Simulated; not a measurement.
# F6CrHg, r2SCAN: a self-consistent calculation at fixed positions

Program: an electronic-structure code (development build), plane waves with its own PAW datasets. The cell is strained, with displaced atoms. It was generated, and needn't be a real material.

## Input

Lengths are in Å, energies in eV and positions fractional. Keys for the starting density, mixing and convergence are left out.

```yaml
crystal:
  lattice:
    - [5.286119, -0.000385, 0.002411]
    - [-2.643393, 4.584821, -0.001401]
    - [0.002458, -3.056624, 4.916633]
  atoms:
    - { symbol: F, position: [0.290704, 0.83899, 0.763123] }
    - { symbol: F, position: [0.923596, 0.184889, 0.793402] }
    - { symbol: F, position: [0.614229, 0.526897, 0.765855] }
    - { symbol: F, position: [0.773977, 0.171853, 0.220595] }
    - { symbol: F, position: [0.061958, 0.824939, 0.195335] }
    - { symbol: F, position: [0.366479, 0.442544, 0.195172] }
    - { symbol: Cr, position: [0.014044, 0.005808, 0.97153] }
    - { symbol: Hg, position: [0.515448, 0.982186, 0.48239] }
kpoints:
  mp_grid: { grid: [4, 5, 4], shift: [0.0, 0.5, 0.5] }
magnetization:
  spin_polarized: false
scf:
  occupations: { method: fermi_dirac }
  lower_state_search: "off"
hamiltonian:
  pseudopotentials: { kind: paw }
  xc: r2scan
basis:
  ecutwfc: 500
```

## Result

- Free energy: -22066.5841 eV per cell, -2758.3230 eV per atom (its zero depends on the PAW datasets)
- Energy extrapolated to zero smearing: -22066.4116 eV per cell
- Valence electrons: 76
- k-points at the start of the run: 40
- Spin: not polarised

Electrons near each atom are the smooth valence density's integral over a sphere (radii in Å: F 0.96, Cr 1.40, Hg 1.40). The spheres may overlap, only waves up to 11 Å⁻¹ are summed, and the values aren't ionic charges.

| Atom | Electrons |
|---|---|
| F 1 | 6.64 |
| F 2 | 6.69 |
| F 3 | 6.64 |
| F 4 | 6.64 |
| F 5 | 6.63 |
| F 6 | 6.69 |
| Cr 7 | 13.48 |
| Hg 8 | 18.32 |

Long-wave Fourier components of the smooth valence density, as its integral over the cell times exp(-iG·r), in electrons:

| h k l | d, Å | Re | Im |
|---|---|---|---|
| 0 0 1 | 4.917 | 3.48 | 0.78 |
| 0 1 -1 | 4.378 | -1.92 | -2.65 |
| 1 0 0 | 4.374 | -2.82 | 0.66 |
| 1 -1 0 | 4.373 | -4.41 | 4.12 |
| 0 1 0 | 3.893 | 24.5 | -0.23 |
| 1 -1 1 | 3.892 | 25.5 | -1.19 |
| 1 0 -1 | 3.889 | 27.2 | -2.91 |
| 0 1 -2 | 2.873 | 18.5 | -4.97 |
| 1 0 1 | 2.873 | 21.0 | -2.40 |
| 1 -1 -1 | 2.871 | 21.2 | -3.59 |
| 1 -2 1 | 2.646 | 1.19 | -1.38 |
| 1 1 -1 | 2.646 | 3.73 | -2.51 |
| 2 -1 0 | 2.643 | 8.14 | -3.57 |
| 1 -1 2 | 2.481 | -4.52 | -0.34 |

This state isn't known to be the ground state.
